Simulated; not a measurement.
# CaO2Cr, a composed functional: a self-consistent calculation at fixed positions

Program: an electronic-structure code (development build), plane waves with its own PAW datasets. The cell is a known structure type with other elements put in, at an estimated volume. It was generated, and needn't be a real material.

## Input

Lengths are in Å, energies in eV and positions fractional. Keys for the starting density, mixing and convergence are left out.

```yaml
crystal:
  lattice:
    - [3.1886859, 0.0, 0.0]
    - [-1.59434295, 2.7614857, 0.0]
    - [0.0, -1.84098711, 5.32888756]
  atoms:
    - { symbol: Ca, position: [0.0, 0.0, 0.0] }
    - { symbol: O, position: [0.234, 0.468, 0.702] }
    - { symbol: O, position: [0.766, 0.532, 0.298] }
    - { symbol: Cr, position: [0.5, 0.0, 0.5], spin: 3.0 }
kpoints:
  mp_grid: { grid: [7, 7, 4], shift: [0, 0, 0] }
magnetization:
  spin_polarized: true
scf:
  occupations: { method: fermi_dirac, width: 0.013 }
hamiltonian:
  pseudopotentials: { kind: paw }
  xc: { preset: r2scan0, exx: 0.356 }
basis:
  ecutwfc: 500
```

## Result

- Free energy: -6342.4699 eV per cell, -1585.6175 eV per atom (its zero depends on the PAW datasets)
- Energy extrapolated to zero smearing: -6342.4699 eV per cell
- Valence electrons: 36
- k-points at the start of the run: 60
- Spin: collinear
- Total spin moment of the cell: about 4.0 μB

Electrons near each atom are the smooth valence density's integral over a sphere (radii in Å: Ca 1.40, O 0.95, Cr 1.40). The spheres may overlap, only waves up to 11 Å⁻¹ are summed, and the values aren't ionic charges. The spin moments are the program's own, from other spheres that don't overlap.

| Atom | Electrons | Spin moment, μB |
|---|---|---|
| Ca 1 | 8.61 | 0.01 |
| O 2 | 5.79 | 0.07 |
| O 3 | 5.79 | 0.07 |
| Cr 4 | 13.44 | 3.25 |

Long-wave Fourier components of the smooth valence density, as its integral over the cell times exp(-iG·r), in electrons:

| h k l | d, Å | Re | Im |
|---|---|---|---|
| 0 0 1 | 5.329 | -7.49 | 0.00 |
| 0 1 -1 | 2.721 | -2.84 | 0.00 |
| 1 0 0 | 2.721 | -2.78 | 0.00 |
| 1 -1 0 | 2.721 | -2.78 | 0.00 |
| 0 0 2 | 2.664 | 6.69 | 0.00 |
| 0 1 0 | 2.610 | 5.40 | 0.00 |
| 1 0 -1 | 2.610 | 5.43 | 0.00 |
| 1 -1 1 | 2.610 | 5.43 | 0.00 |
| 0 1 -2 | 2.272 | 18.7 | 0.00 |
| 1 0 1 | 2.272 | 18.6 | 0.00 |
| 1 -1 -1 | 2.272 | 18.6 | 0.00 |
| 0 1 1 | 2.090 | -0.13 | 0.00 |
| 1 0 -2 | 2.090 | -0.24 | 0.00 |
| 1 -1 2 | 2.090 | -0.24 | 0.00 |

This state isn't known to be the ground state. A hybrid can settle in a wrong state on a partly filled d or f shell, so these values are doubtful.
